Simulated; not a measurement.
# Br6Ge2, r2SCAN: a self-consistent calculation at fixed positions

Program: an electronic-structure code (development build), plane waves with its own PAW datasets. The cell is disordered. It was generated, and needn't be a real material.

## Input

Lengths are in Å, energies in eV and positions fractional. Keys for the starting density, mixing and convergence are left out.

```yaml
crystal:
  lattice:
    - [6.731062, 0.981385, -0.045105]
    - [-0.303418, 6.474783, -2.008055]
    - [0.769858, -0.816827, 7.242498]
  atoms:
    - { symbol: Br, position: [0.065633, 0.066822, 0.125979] }
    - { symbol: Br, position: [0.88216, 0.604893, 0.095887] }
    - { symbol: Br, position: [0.445219, 0.660828, 0.846838] }
    - { symbol: Br, position: [0.576499, 0.200332, 0.333769] }
    - { symbol: Br, position: [0.80432, 0.091186, 0.754275] }
    - { symbol: Br, position: [0.405303, 0.686602, 0.324992] }
    - { symbol: Ge, position: [0.300751, 0.163131, 0.746958] }
    - { symbol: Ge, position: [0.992447, 0.480533, 0.595504] }
kpoints:
  mp_grid: { grid: [3, 3, 3], shift: [0.5, 0.0, 0.0] }
magnetization:
  spin_polarized: false
scf:
  occupations: { method: fermi_dirac }
  lower_state_search: "off"
hamiltonian:
  pseudopotentials: { kind: paw }
  xc: r2scan
basis:
  ecutwfc: 500
```

## Result

- Free energy: -25358.8017 eV per cell, -3169.8502 eV per atom (its zero depends on the PAW datasets)
- Energy extrapolated to zero smearing: -25358.6201 eV per cell
- Valence electrons: 70
- k-points at the start of the run: 14
- Spin: not polarised

Electrons near each atom are the smooth valence density's integral over a sphere (radii in Å: Br 1.40, Ge 1.40). The spheres may overlap, only waves up to 11 Å⁻¹ are summed, and the values aren't ionic charges.

| Atom | Electrons |
|---|---|
| Br 1 | 5.82 |
| Br 2 | 5.83 |
| Br 3 | 5.85 |
| Br 4 | 5.83 |
| Br 5 | 5.87 |
| Br 6 | 5.81 |
| Ge 7 | 12.00 |
| Ge 8 | 11.97 |

Long-wave Fourier components of the smooth valence density, as its integral over the cell times exp(-iG·r), in electrons:

| h k l | d, Å | Re | Im |
|---|---|---|---|
| 1 0 0 | 6.713 | 4.53 | -6.58 |
| 0 0 1 | 6.648 | -3.59 | 12.2 |
| 0 1 0 | 6.147 | -3.76 | -9.18 |
| 0 1 -1 | 5.892 | -2.42 | 4.53 |
| 1 0 1 | 5.068 | 5.77 | 3.29 |
| 1 1 0 | 4.889 | -11.1 | -6.44 |
| 1 1 -1 | 4.468 | 5.47 | 10.1 |
| 1 0 -1 | 4.440 | -8.91 | -2.36 |
| 1 -1 1 | 4.389 | 12.5 | -0.43 |
| 1 -1 0 | 4.246 | -4.25 | -1.82 |
| 0 1 1 | 3.797 | 16.6 | 4.86 |
| 0 1 -2 | 3.618 | -8.73 | 3.15 |
| 1 1 1 | 3.561 | 9.30 | -16.1 |
| 0 2 -1 | 3.373 | -9.42 | -9.64 |

This state isn't known to be the ground state.
